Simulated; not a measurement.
# S8Mo6Au, a composed functional: a self-consistent calculation at fixed positions

Program: an electronic-structure code (development build), plane waves with its own PAW datasets. The cell is a known structure type with other elements put in, then strained and with its atoms displaced. It was generated, and needn't be a real material.

## Input

Lengths are in Å, energies in eV and positions fractional. Keys for the starting density, mixing and convergence are left out.

```yaml
crystal:
  lattice:
    - [6.633301, -0.013014, 0.023541]
    - [0.059454, 6.598536, 0.017562]
    - [0.095865, 0.088474, 6.556603]
  atoms:
    - { symbol: S, position: [0.241491, 0.250435, 0.243972] }
    - { symbol: S, position: [0.764076, 0.756058, 0.752071] }
    - { symbol: S, position: [0.37613, 0.121323, 0.729672] }
    - { symbol: S, position: [0.735613, 0.38262, 0.112824] }
    - { symbol: S, position: [0.116764, 0.755869, 0.374707] }
    - { symbol: S, position: [0.609838, 0.869757, 0.249488] }
    - { symbol: S, position: [0.244413, 0.618917, 0.874228] }
    - { symbol: S, position: [0.86809, 0.268044, 0.618353] }
    - { symbol: Mo, position: [0.216222, 0.412835, 0.561038] }
    - { symbol: Mo, position: [0.562518, 0.219775, 0.430249] }
    - { symbol: Mo, position: [0.414425, 0.57679, 0.227207] }
    - { symbol: Mo, position: [0.769411, 0.583022, 0.445853] }
    - { symbol: Mo, position: [0.444176, 0.771372, 0.585101] }
    - { symbol: Mo, position: [0.578519, 0.427358, 0.78854] }
    - { symbol: Au, position: [0.990937, 0.998066, 0.995023] }
kpoints:
  mp_grid: { grid: [3, 3, 3], shift: [0.5, 0.5, 0.5] }
magnetization:
  spin_polarized: false
scf:
  occupations: { method: cold, width: 0.0129 }
  lower_state_search: "off"
hamiltonian:
  pseudopotentials: { kind: paw }
  xc: { exchange: rpbe, correlation: pbe }
basis:
  ecutwfc: 420
```

## Result

- Free energy: -50193.2669 eV per cell, -3346.2178 eV per atom (its zero depends on the PAW datasets)
- Energy extrapolated to zero smearing: -50193.2668 eV per cell
- Valence electrons: 151
- k-points at the start of the run: 14
- Spin: not polarised

Electrons near each atom are the smooth valence density's integral over a sphere (radii in Å: S 1.32, Mo 1.40, Au 1.40). The spheres may overlap, only waves up to 11 Å⁻¹ are summed, and the values aren't ionic charges.

| Atom | Electrons |
|---|---|
| S 1 | 5.46 |
| S 2 | 5.50 |
| S 3 | 5.54 |
| S 4 | 5.43 |
| S 5 | 5.36 |
| S 6 | 5.49 |
| S 7 | 5.40 |
| S 8 | 5.54 |
| Mo 9 | 12.83 |
| Mo 10 | 12.84 |
| Mo 11 | 12.85 |
| Mo 12 | 12.91 |
| Mo 13 | 12.85 |
| Mo 14 | 12.85 |
| Au 15 | 17.55 |

Long-wave Fourier components of the smooth valence density, as its integral over the cell times exp(-iG·r), in electrons:

| h k l | d, Å | Re | Im |
|---|---|---|---|
| 1 0 0 | 6.632 | -22.7 | 1.12 |
| 0 1 0 | 6.598 | -22.3 | 0.60 |
| 0 0 1 | 6.556 | -22.8 | 1.92 |
| 1 0 1 | 4.705 | 21.5 | 1.05 |
| 1 1 0 | 4.693 | 22.2 | 0.37 |
| 0 1 1 | 4.689 | 24.2 | 0.32 |
| 1 -1 0 | 4.662 | 20.5 | 0.73 |
| 1 0 -1 | 4.621 | 22.5 | 0.29 |
| 0 1 -1 | 4.613 | 18.3 | 0.74 |
| 1 1 1 | 3.861 | 29.3 | 1.31 |
| 1 -1 1 | 3.801 | 20.3 | 0.47 |
| 1 -1 -1 | 3.797 | 16.2 | 0.12 |
| 1 1 -1 | 3.773 | 21.9 | 1.78 |
| 2 0 0 | 3.316 | 6.58 | -0.67 |

This state isn't known to be the ground state.
